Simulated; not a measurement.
# Rh6P4Mg, LDA: a self-consistent calculation at fixed positions

Program: an electronic-structure code (development build), plane waves with its own PAW datasets. The cell is strained, with displaced atoms. It was generated, and needn't be a real material.

## Input

Lengths are in Å, energies in eV and positions fractional. Keys for the starting density, mixing and convergence are left out.

```yaml
crystal:
  lattice:
    - [3.458923, 6.086148, 0.061246]
    - [-3.527025, 6.125467, -0.074242]
    - [0.067831, -0.003756, 3.54826]
  atoms:
    - { symbol: Rh, position: [0.150796, 0.638398, 0.538378] }
    - { symbol: Rh, position: [0.645698, 0.17966, 0.491094] }
    - { symbol: Rh, position: [0.168887, 0.241415, 0.512178] }
    - { symbol: Rh, position: [0.534336, 0.957351, 0.979849] }
    - { symbol: Rh, position: [0.931559, 0.54412, 0.992957] }
    - { symbol: Rh, position: [0.514551, 0.528959, 0.97076] }
    - { symbol: P, position: [0.345356, 0.320031, 0.016879] }
    - { symbol: Mg, position: [0.036173, 0.969688, 0.986796] }
    - { symbol: P, position: [0.83939, 0.350385, 0.473633] }
    - { symbol: P, position: [0.374515, 0.823695, 0.453586] }
    - { symbol: P, position: [0.789344, 0.807256, 0.547192] }
kpoints:
  mp_grid: { grid: [3, 3, 5], shift: [0.0, 0.0, 0.5] }
magnetization:
  spin_polarized: false
scf:
  occupations: { method: fermi_dirac }
  lower_state_search: "off"
hamiltonian:
  pseudopotentials: { kind: paw }
  xc: lda
total_charge: -2
basis:
  ecutwfc: 420
```

## Result

- Free energy: -42448.5935 eV per cell, -3858.9630 eV per atom (its zero depends on the PAW datasets)
- Energy extrapolated to zero smearing: -42448.5157 eV per cell
- Valence electrons: 134
- k-points at the start of the run: 23
- Spin: not polarised

Electrons near each atom are the smooth valence density's integral over a sphere (radii in Å: Rh 1.40, P 1.39, Mg 1.40). The spheres may overlap, only waves up to 11 Å⁻¹ are summed, and the values aren't ionic charges.

| Atom | Electrons |
|---|---|
| Rh 1 | 16.85 |
| Rh 2 | 16.83 |
| Rh 3 | 17.10 |
| Rh 4 | 17.00 |
| Rh 5 | 16.91 |
| Rh 6 | 16.61 |
| P 7 | 5.57 |
| Mg 8 | 9.20 |
| P 9 | 5.64 |
| P 10 | 4.95 |
| P 11 | 5.80 |

Long-wave Fourier components of the smooth valence density, as its integral over the cell times exp(-iG·r), in electrons:

| h k l | d, Å | Re | Im |
|---|---|---|---|
| 1 1 0 | 6.106 | -11.1 | 10.8 |
| 0 1 0 | 6.090 | -9.33 | -4.13 |
| 1 0 0 | 6.032 | -2.18 | -3.44 |
| 0 0 1 | 3.546 | 3.08 | 7.48 |
| 1 2 0 | 3.534 | -8.22 | 4.53 |
| 2 1 0 | 3.499 | -12.6 | 0.66 |
| 1 -1 0 | 3.491 | -13.8 | -0.08 |
| 0 1 -1 | 3.112 | -0.10 | 20.7 |
| 1 0 1 | 3.101 | -8.76 | 12.7 |
| 1 1 -1 | 3.069 | -1.52 | -15.2 |
| 1 1 1 | 3.064 | -5.08 | -15.9 |
| 2 2 0 | 3.053 | 23.3 | 16.5 |
| 0 2 0 | 3.045 | 11.6 | -15.9 |
| 0 1 1 | 3.020 | -6.28 | 16.1 |

This state isn't known to be the ground state.
